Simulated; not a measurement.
# Ru2Hf2, r2SCAN: a self-consistent calculation at fixed positions

Program: an electronic-structure code (development build), plane waves with its own PAW datasets. The cell is strained, with displaced atoms. It was generated, and needn't be a real material.

## Input

Lengths are in Å, energies in eV and positions fractional. Keys for the starting density, mixing and convergence are left out.

```yaml
crystal:
  lattice:
    - [6.785486, -0.005916, -0.287566]
    - [-0.002958, 3.237202, 0.00756]
    - [-0.143783, 0.00756, 3.151366]
  atoms:
    - { symbol: Ru, position: [0.24888, 0.510392, 0.523903] }
    - { symbol: Ru, position: [0.735347, 0.499132, 0.514001] }
    - { symbol: Hf, position: [0.006644, 0.01057, 0.003854] }
    - { symbol: Hf, position: [0.494884, 0.996618, 0.987049] }
kpoints:
  mp_grid: { grid: [3, 6, 6], shift: [0.0, 0.5, 0.5] }
magnetization:
  spin_polarized: false
scf:
  occupations: { method: methfessel_paxton, width: 0.1205 }
  lower_state_search: "off"
hamiltonian:
  pseudopotentials: { kind: paw }
  xc: r2scan
basis:
  ecutwfc: 500
```

## Result

- Free energy: -43250.5265 eV per cell, -10812.6316 eV per atom (its zero depends on the PAW datasets)
- Energy extrapolated to zero smearing: -43250.5263 eV per cell
- Valence electrons: 84
- k-points at the start of the run: 54
- Spin: not polarised

Electrons near each atom are the smooth valence density's integral over a sphere (radii in Å: Ru 1.40, Hf 1.40). The spheres may overlap, only waves up to 11 Å⁻¹ are summed, and the values aren't ionic charges.

| Atom | Electrons |
|---|---|
| Ru 1 | 15.34 |
| Ru 2 | 15.23 |
| Hf 3 | 24.04 |
| Hf 4 | 24.15 |

Long-wave Fourier components of the smooth valence density, as its integral over the cell times exp(-iG·r), in electrons:

| h k l | d, Å | Re | Im |
|---|---|---|---|
| 1 0 0 | 6.765 | -1.25 | -1.80 |
| 2 0 0 | 3.383 | 16.0 | -2.50 |
| 0 1 0 | 3.237 | 15.8 | -0.20 |
| 0 0 1 | 3.142 | 15.7 | 3.44 |
| 1 0 -1 | 2.951 | 0.21 | 0.59 |
| 1 -1 0 | 2.922 | 0.11 | 0.26 |
| 1 1 0 | 2.918 | 1.38 | -2.71 |
| 1 0 1 | 2.759 | 1.37 | -3.02 |
| 2 0 -1 | 2.410 | 44.1 | 2.17 |
| 2 -1 0 | 2.341 | 43.0 | 2.25 |
| 2 1 0 | 2.337 | 42.7 | 0.09 |
| 0 1 1 | 2.260 | 41.2 | -1.89 |
| 3 0 0 | 2.255 | 1.70 | -2.79 |
| 0 1 -1 | 2.250 | 41.2 | -0.18 |

This state isn't known to be the ground state.
